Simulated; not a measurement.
# N2H12B2, PBE: a self-consistent calculation at fixed positions

Program: an electronic-structure code (development build), plane waves with its own PAW datasets. The cell is strained, with displaced atoms. It was generated, and needn't be a real material.

## Input

Lengths are in Å, energies in eV and positions fractional. Keys for the starting density, mixing and convergence are left out.

```yaml
crystal:
  lattice:
    - [5.527536, 0.044267, 0.115894]
    - [0.040099, 4.816188, 0.034977]
    - [0.107108, 0.035686, 4.905498]
  atoms:
    - { symbol: "N", position: [0.994161, 0.235524, 0.320015] }
    - { symbol: "N", position: [0.504188, 0.765119, 0.818409] }
    - { symbol: H, position: [0.000833, 0.459697, 0.338351] }
    - { symbol: H, position: [0.49847, 0.544206, 0.840064] }
    - { symbol: H, position: [0.132098, 0.154455, 0.397498] }
    - { symbol: H, position: [0.367476, 0.855395, 0.902731] }
    - { symbol: H, position: [0.865532, 0.150978, 0.382918] }
    - { symbol: H, position: [0.633337, 0.851873, 0.898275] }
    - { symbol: B, position: [0.011323, 0.163165, 0.996848] }
    - { symbol: B, position: [0.510894, 0.812103, 0.516295] }
    - { symbol: H, position: [0.99796, 0.959353, 0.934549] }
    - { symbol: H, position: [0.506413, 0.046263, 0.43461] }
    - { symbol: H, position: [0.185059, 0.26744, 0.908429] }
    - { symbol: H, position: [0.317387, 0.73567, 0.392783] }
    - { symbol: H, position: [0.822762, 0.254694, 0.905617] }
    - { symbol: H, position: [0.686911, 0.724465, 0.395741] }
kpoints:
  mp_grid: { grid: [3, 4, 4], shift: [0.5, 0.5, 0.5] }
magnetization:
  spin_polarized: false
scf:
  occupations: { method: fermi_dirac }
  lower_state_search: "off"
hamiltonian:
  pseudopotentials: { kind: paw }
  xc: pbe
basis:
  ecutwfc: 420
```

## Result

- Free energy: -1272.0726 eV per cell, -79.5045 eV per atom (its zero depends on the PAW datasets)
- Energy extrapolated to zero smearing: -1272.0726 eV per cell
- Valence electrons: 28
- k-points at the start of the run: 24
- Spin: not polarised

Electrons near each atom are the smooth valence density's integral over a sphere (radii in Å: N 1.02, H 0.66, B 1.15). The spheres may overlap, only waves up to 11 Å⁻¹ are summed, and the values aren't ionic charges.

| Atom | Electrons |
|---|---|
| N 1 | 5.74 |
| N 2 | 5.77 |
| H 3 | 0.82 |
| H 4 | 0.85 |
| H 5 | 1.11 |
| H 6 | 1.10 |
| H 7 | 1.29 |
| H 8 | 1.12 |
| B 9 | 3.91 |
| B 10 | 3.87 |
| H 11 | 0.94 |
| H 12 | 0.81 |
| H 13 | 0.83 |
| H 14 | 0.73 |
| H 15 | 0.78 |
| H 16 | 0.81 |

Long-wave Fourier components of the smooth valence density, as its integral over the cell times exp(-iG·r), in electrons:

| h k l | d, Å | Re | Im |
|---|---|---|---|
| 1 0 0 | 5.523 | 0.07 | 0.31 |
| 0 0 1 | 4.902 | 0.09 | 0.07 |
| 0 1 0 | 4.815 | 4.52 | 0.04 |
| 1 0 1 | 3.746 | 1.09 | -8.14 |
| 1 1 0 | 3.659 | 0.06 | -13.6 |
| 1 -1 0 | 3.601 | 0.43 | 13.6 |
| 1 0 -1 | 3.591 | 0.86 | 7.30 |
| 0 1 1 | 3.459 | -6.34 | -0.08 |
| 0 1 -1 | 3.411 | 7.01 | -0.40 |
| 1 1 1 | 2.988 | 2.10 | -0.12 |
| 1 -1 1 | 2.926 | 2.00 | 0.32 |
| 1 1 -1 | 2.879 | 1.84 | 0.06 |
| 1 -1 -1 | 2.879 | 2.21 | -0.43 |
| 2 0 0 | 2.762 | 9.28 | -0.26 |

This state isn't known to be the ground state.
